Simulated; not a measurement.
# Pa, a composed functional: a self-consistent calculation at fixed positions

Program: an electronic-structure code (development build), plane waves with its own PAW datasets. The cell is a known structure type with other elements put in, at an estimated volume. It was generated, and needn't be a real material.

## Input

Lengths are in Å, energies in eV and positions fractional. Keys for the starting density, mixing and convergence are left out.

```yaml
crystal:
  lattice:
    - [-1.890718, 1.890718, 1.890718]
    - [1.890718, -1.890718, 1.890718]
    - [1.890718, 1.890718, -1.890718]
  atoms:
    - { symbol: Pa, position: [0.0, 0.0, 0.0] }
kpoints:
  mp_grid: { grid: [4, 4, 4], shift: [0, 0, 0] }
magnetization:
  spin_polarized: false
scf:
  occupations: { method: gaussian, width: 0.057 }
hamiltonian:
  pseudopotentials: { kind: paw }
  xc: { preset: r2scan0, exx: 0.066 }
basis:
  ecutwfc: 500
```

## Result

The hybrid ran on the mesh above. Its free energy and density were then corrected to a 7×7×7 mesh, by adding the change that an r2SCAN run showed between the two meshes.

- Free energy: -13656.0602 eV per cell, -13656.0602 eV per atom (its zero depends on the PAW datasets)
- Valence electrons: 13
- k-points at the start of the run: 8
- Spin: not polarised

Electrons near each atom are the smooth valence density's integral over a sphere (radii in Å: Pa 1.40). The spheres may overlap, only waves up to 11 Å⁻¹ are summed, and the values aren't ionic charges.

| Atom | Electrons |
|---|---|
| Pa 1 | 9.83 |

Long-wave Fourier components of the smooth valence density, as its integral over the cell times exp(-iG·r), in electrons:

| h k l | d, Å | Re | Im |
|---|---|---|---|
| 0 0 1 | 2.674 | 3.59 | 0.00 |
| 0 1 0 | 2.674 | 3.59 | 0.00 |
| 0 1 -1 | 2.674 | 3.59 | 0.00 |
| 1 0 0 | 2.674 | 3.59 | 0.00 |
| 1 0 -1 | 2.674 | 3.59 | 0.00 |
| 1 -1 0 | 2.674 | 3.59 | 0.00 |
| 1 1 -1 | 1.891 | 1.23 | 0.00 |
| 1 -1 1 | 1.891 | 1.23 | 0.00 |
| 1 -1 -1 | 1.891 | 1.23 | 0.00 |
| 0 1 1 | 1.544 | 0.30 | 0.00 |
| 0 1 -2 | 1.544 | 0.30 | 0.00 |
| 0 2 -1 | 1.544 | 0.30 | 0.00 |
| 1 0 1 | 1.544 | 0.30 | 0.00 |
| 1 0 -2 | 1.544 | 0.30 | 0.00 |

This state isn't known to be the ground state.
